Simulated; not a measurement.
# Ni2SrSb2Pt6O4, a composed functional: a self-consistent calculation at fixed positions

Program: an electronic-structure code (development build), plane waves with its own PAW datasets. The cell is a stack of two films. It was generated, and needn't be a real material.

## Input

Lengths are in Å, energies in eV and positions fractional. Keys for the starting density, mixing and convergence are left out.

```yaml
crystal:
  lattice:
    - [5.859409, 0.025147, -0.013336]
    - [-2.140251, 4.4126, 0.026209]
    - [-0.022831, 0.048014, 10.054369]
  atoms:
    - { symbol: Ni, position: [0.094061, 0.033273, 0.164017] }
    - { symbol: Ni, position: [0.294775, 0.654177, 0.366231] }
    - { symbol: Sr, position: [0.544763, 0.746801, 0.044161] }
    - { symbol: Sb, position: [0.473644, 0.21298, 0.30938] }
    - { symbol: Sb, position: [0.943511, 0.496936, 0.20562] }
    - { symbol: Pt, position: [0.934231, 0.565664, 0.504287] }
    - { symbol: Pt, position: [0.651752, 0.892072, 0.510045] }
    - { symbol: Pt, position: [0.259709, 0.224397, 0.511193] }
    - { symbol: Pt, position: [0.632867, 0.168867, 0.77132] }
    - { symbol: Pt, position: [0.922669, 0.9656, 0.770241] }
    - { symbol: Pt, position: [0.271709, 0.526617, 0.754363] }
    - { symbol: O, position: [0.631696, 0.558364, 0.648545] }
    - { symbol: O, position: [0.318578, 0.942038, 0.873511] }
    - { symbol: O, position: [0.977892, 0.24786, 0.622878] }
    - { symbol: O, position: [0.956138, 0.234233, 0.88778] }
kpoints:
  mp_grid: { grid: [4, 4, 2], shift: [0.5, 0.5, 0.5] }
magnetization:
  spin_polarized: false
scf:
  occupations: { method: cold, width: 0.0207 }
  lower_state_search: "off"
hamiltonian:
  pseudopotentials: { kind: paw }
  xc: { exchange: r2scan, correlation: pbe }
basis:
  ecutwfc: 500
```

## Result

- Free energy: -105707.6221 eV per cell, -7047.1748 eV per atom (its zero depends on the PAW datasets)
- Energy extrapolated to zero smearing: -105707.6218 eV per cell
- Valence electrons: 208
- k-points at the start of the run: 16
- Spin: not polarised

Electrons near each atom are the smooth valence density's integral over a sphere (radii in Å: Ni 1.38, Sr 1.40, Sb 1.40, Pt 1.40, O 0.95). The spheres may overlap, only waves up to 11 Å⁻¹ are summed, and the values aren't ionic charges.

| Atom | Electrons |
|---|---|
| Ni 1 | 17.52 |
| Ni 2 | 18.00 |
| Sr 3 | 7.99 |
| Sb 4 | 13.39 |
| Sb 5 | 13.27 |
| Pt 6 | 16.98 |
| Pt 7 | 16.96 |
| Pt 8 | 17.15 |
| Pt 9 | 17.20 |
| Pt 10 | 17.85 |
| Pt 11 | 16.89 |
| O 12 | 5.62 |
| O 13 | 5.57 |
| O 14 | 5.84 |
| O 15 | 5.82 |

Long-wave Fourier components of the smooth valence density, as its integral over the cell times exp(-iG·r), in electrons:

| h k l | d, Å | Re | Im |
|---|---|---|---|
| 0 0 1 | 10.054 | -40.7 | 13.2 |
| 1 0 0 | 5.283 | 11.4 | -12.8 |
| 0 0 2 | 5.027 | -22.1 | 4.04 |
| 1 0 1 | 4.677 | -12.5 | -0.12 |
| 1 0 -1 | 4.676 | 28.0 | 5.87 |
| 1 -1 0 | 4.474 | -1.22 | 16.9 |
| 0 1 0 | 4.422 | 5.28 | -7.84 |
| 1 -1 -1 | 4.103 | 27.5 | -8.52 |
| 1 -1 1 | 4.073 | -22.3 | 1.95 |
| 0 1 1 | 4.062 | 26.8 | 6.30 |
| 0 1 -1 | 4.033 | 8.77 | -10.5 |
| 1 0 2 | 3.642 | 8.39 | -17.3 |
| 1 0 -2 | 3.642 | -20.5 | 26.9 |
| 1 -1 -2 | 3.358 | 14.6 | 30.9 |

This state isn't known to be the ground state.
